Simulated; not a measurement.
# Cu2Bi2Ba2, a composed functional: a self-consistent calculation at fixed positions

Program: an electronic-structure code (development build), plane waves with its own PAW datasets. The cell is strained, with displaced atoms. It was generated, and needn't be a real material.

## Input

Lengths are in Å, energies in eV and positions fractional. Keys for the starting density, mixing and convergence are left out.

```yaml
crystal:
  lattice:
    - [4.811645, 0.002612, 0.011333]
    - [-2.403561, 4.217729, 0.005055]
    - [0.022633, 0.024724, 9.613862]
  atoms:
    - { symbol: Cu, position: [0.343104, 0.667303, 0.747344] }
    - { symbol: Cu, position: [0.677857, 0.327898, 0.256406] }
    - { symbol: Bi, position: [0.342458, 0.679415, 0.244373] }
    - { symbol: Bi, position: [0.669686, 0.335461, 0.755972] }
    - { symbol: Ba, position: [0.993959, 0.987552, 0.991892] }
    - { symbol: Ba, position: [0.990607, 0.003872, 0.499572] }
kpoints:
  mp_grid: { grid: [4, 4, 2], shift: [0.0, 0.5, 0.0] }
magnetization:
  spin_polarized: false
scf:
  occupations: { method: fermi_dirac, width: 0.0635 }
  lower_state_search: "off"
hamiltonian:
  pseudopotentials: { kind: paw }
  xc: { exchange: { b88: 0.66, rpbe: 0.34 }, correlation: lda }
basis:
  ecutwfc: 420
```

## Result

- Free energy: -50457.6239 eV per cell, -8409.6040 eV per atom (its zero depends on the PAW datasets)
- Energy extrapolated to zero smearing: -50457.6234 eV per cell
- Valence electrons: 88
- k-points at the start of the run: 16
- Spin: not polarised

Electrons near each atom are the smooth valence density's integral over a sphere (radii in Å: Cu 1.40, Bi 1.40, Ba 1.40). The spheres may overlap, only waves up to 11 Å⁻¹ are summed, and the values aren't ionic charges.

| Atom | Electrons |
|---|---|
| Cu 1 | 18.36 |
| Cu 2 | 18.35 |
| Bi 3 | 12.98 |
| Bi 4 | 13.00 |
| Ba 5 | 7.40 |
| Ba 6 | 7.38 |

Long-wave Fourier components of the smooth valence density, as the integral over the cell of the density times exp(-iG·r), in electrons:

| h k l | d, Å | Re | Im |
|---|---|---|---|
| 0 0 1 | 9.614 | -0.04 | 0.42 |
| 0 0 2 | 4.807 | -44.6 | 1.53 |
| 0 1 0 | 4.219 | -15.1 | 0.53 |
| 1 0 0 | 4.182 | -16.4 | 2.03 |
| 1 -1 0 | 4.178 | -17.1 | 1.52 |
| 0 1 1 | 3.871 | -10.3 | -0.17 |
| 0 1 -1 | 3.856 | 10.5 | 1.87 |
| 1 0 1 | 3.844 | 10.7 | -1.38 |
| 1 -1 1 | 3.834 | -9.96 | 2.25 |
| 1 -1 -1 | 3.829 | 10.2 | -2.94 |
| 1 0 -1 | 3.825 | -10.6 | 0.52 |
| 0 0 3 | 3.205 | 0.71 | 0.47 |
| 0 1 2 | 3.179 | 32.5 | 0.03 |
| 1 0 2 | 3.165 | 28.4 | -0.74 |

This state isn't known to be the ground state.
